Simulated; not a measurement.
# KZn15Se16, PBE: a self-consistent calculation at fixed positions

Program: an electronic-structure code (development build), plane waves with its own PAW datasets. The cell is a crystal's, with a point defect. It was generated, and needn't be a real material.

## Input

Lengths are in Å, energies in eV and positions fractional. Keys for the starting density, mixing and convergence are left out.

```yaml
crystal:
  lattice:
    - [-5.62526004, 5.62526004, 5.62526004]
    - [5.62526004, -5.62526004, 5.62526004]
    - [5.62526004, 5.62526004, -5.62526004]
  atoms:
    - { symbol: K, position: [0.0, 0.0, 0.0] }
    - { symbol: Zn, position: [0.0, 0.25, 0.75] }
    - { symbol: Zn, position: [0.0, 0.5, 0.5] }
    - { symbol: Zn, position: [0.0, 0.75, 0.25] }
    - { symbol: Zn, position: [0.25, 0.0, 0.75] }
    - { symbol: Zn, position: [0.25, 0.25, 0.5] }
    - { symbol: Zn, position: [0.25, 0.5, 0.25] }
    - { symbol: Zn, position: [0.25, 0.75, 0.0] }
    - { symbol: Zn, position: [0.5, 0.0, 0.5] }
    - { symbol: Zn, position: [0.5, 0.25, 0.25] }
    - { symbol: Zn, position: [0.5, 0.5, 0.0] }
    - { symbol: Zn, position: [0.5, 0.75, 0.75] }
    - { symbol: Zn, position: [0.75, 0.0, 0.25] }
    - { symbol: Zn, position: [0.75, 0.25, 0.0] }
    - { symbol: Zn, position: [0.75, 0.5, 0.75] }
    - { symbol: Zn, position: [0.75, 0.75, 0.5] }
    - { symbol: Se, position: [0.25, 0.25, 0.25], spin: 0.25 }
    - { symbol: Se, position: [0.25, 0.5, 0.0] }
    - { symbol: Se, position: [0.25, 0.75, 0.75] }
    - { symbol: Se, position: [0.25, 0.0, 0.5] }
    - { symbol: Se, position: [0.5, 0.25, 0.0] }
    - { symbol: Se, position: [0.5, 0.5, 0.75] }
    - { symbol: Se, position: [0.5, 0.75, 0.5] }
    - { symbol: Se, position: [0.5, 0.0, 0.25] }
    - { symbol: Se, position: [0.75, 0.25, 0.75] }
    - { symbol: Se, position: [0.75, 0.5, 0.5] }
    - { symbol: Se, position: [0.75, 0.75, 0.25] }
    - { symbol: Se, position: [0.75, 0.0, 0.0], spin: 0.25 }
    - { symbol: Se, position: [0.0, 0.25, 0.5] }
    - { symbol: Se, position: [0.0, 0.5, 0.25] }
    - { symbol: Se, position: [0.0, 0.75, 0.0], spin: 0.25 }
    - { symbol: Se, position: [0.0, 0.0, 0.75], spin: 0.25 }
kpoints:
  mp_grid: { grid: [3, 3, 3], shift: [0.0, 0.0, 0.0] }
magnetization:
  spin_polarized: true
scf:
  occupations: { method: fermi_dirac }
hamiltonian:
  pseudopotentials: { kind: paw }
  xc: pbe
basis:
  ecutwfc: 420
```

## Result

- Free energy: -138845.9323 eV per cell, -4338.9354 eV per atom (its zero depends on the PAW datasets)
- Energy extrapolated to zero smearing: -138845.8104 eV per cell
- Valence electrons: 445
- k-points at the start of the run: 4
- Spin: collinear, with every site's spin moment under 0.01 μB

Electrons near each atom are the smooth valence density's integral over a sphere (radii in Å: K 1.40, Zn 1.40, Se 1.40). The spheres may overlap, only waves up to 11 Å⁻¹ are summed, and the values aren't ionic charges.

| Atom | Electrons |
|---|---|
| K 1 | 8.48 |
| Zn 2 | 11.35 |
| Zn 3 | 11.36 |
| Zn 4 | 11.35 |
| Zn 5 | 11.35 |
| Zn 6 | 11.35 |
| Zn 7 | 11.35 |
| Zn 8 | 11.35 |
| Zn 9 | 11.36 |
| Zn 10 | 11.35 |
| Zn 11 | 11.36 |
| Zn 12 | 11.35 |
| Zn 13 | 11.35 |
| Zn 14 | 11.35 |
| Zn 15 | 11.35 |
| Zn 16 | 11.35 |
| Se 17 | 15.21 |
| Se 18 | 15.16 |
| Se 19 | 15.16 |
| Se 20 | 15.16 |
| Se 21 | 15.16 |
| Se 22 | 15.16 |
| Se 23 | 15.16 |
| Se 24 | 15.16 |
| Se 25 | 15.16 |
| Se 26 | 15.16 |
| Se 27 | 15.16 |
| Se 28 | 15.21 |
| Se 29 | 15.16 |
| Se 30 | 15.16 |
| Se 31 | 15.21 |
| Se 32 | 15.21 |

Long-wave Fourier components of the smooth valence density, as its integral over the cell times exp(-iG·r), in electrons:

| h k l | d, Å | Re | Im |
|---|---|---|---|
| 0 0 1 | 7.955 | -3.08 | 0.00 |
| 0 1 0 | 7.955 | -3.08 | 0.00 |
| 0 1 -1 | 7.955 | -3.08 | 0.00 |
| 1 0 0 | 7.955 | -3.08 | 0.00 |
| 1 0 -1 | 7.955 | -3.08 | 0.00 |
| 1 -1 0 | 7.955 | -3.08 | 0.00 |
| 1 1 -1 | 5.625 | -3.26 | 0.00 |
| 1 -1 1 | 5.625 | -3.26 | 0.00 |
| 1 -1 -1 | 5.625 | -3.26 | 0.00 |
| 0 1 1 | 4.593 | -3.24 | 0.14 |
| 0 1 -2 | 4.593 | -3.24 | 0.14 |
| 0 2 -1 | 4.593 | -3.24 | -0.14 |
| 1 0 1 | 4.593 | -3.24 | 0.14 |
| 1 0 -2 | 4.593 | -3.24 | 0.14 |

This state isn't known to be the ground state.
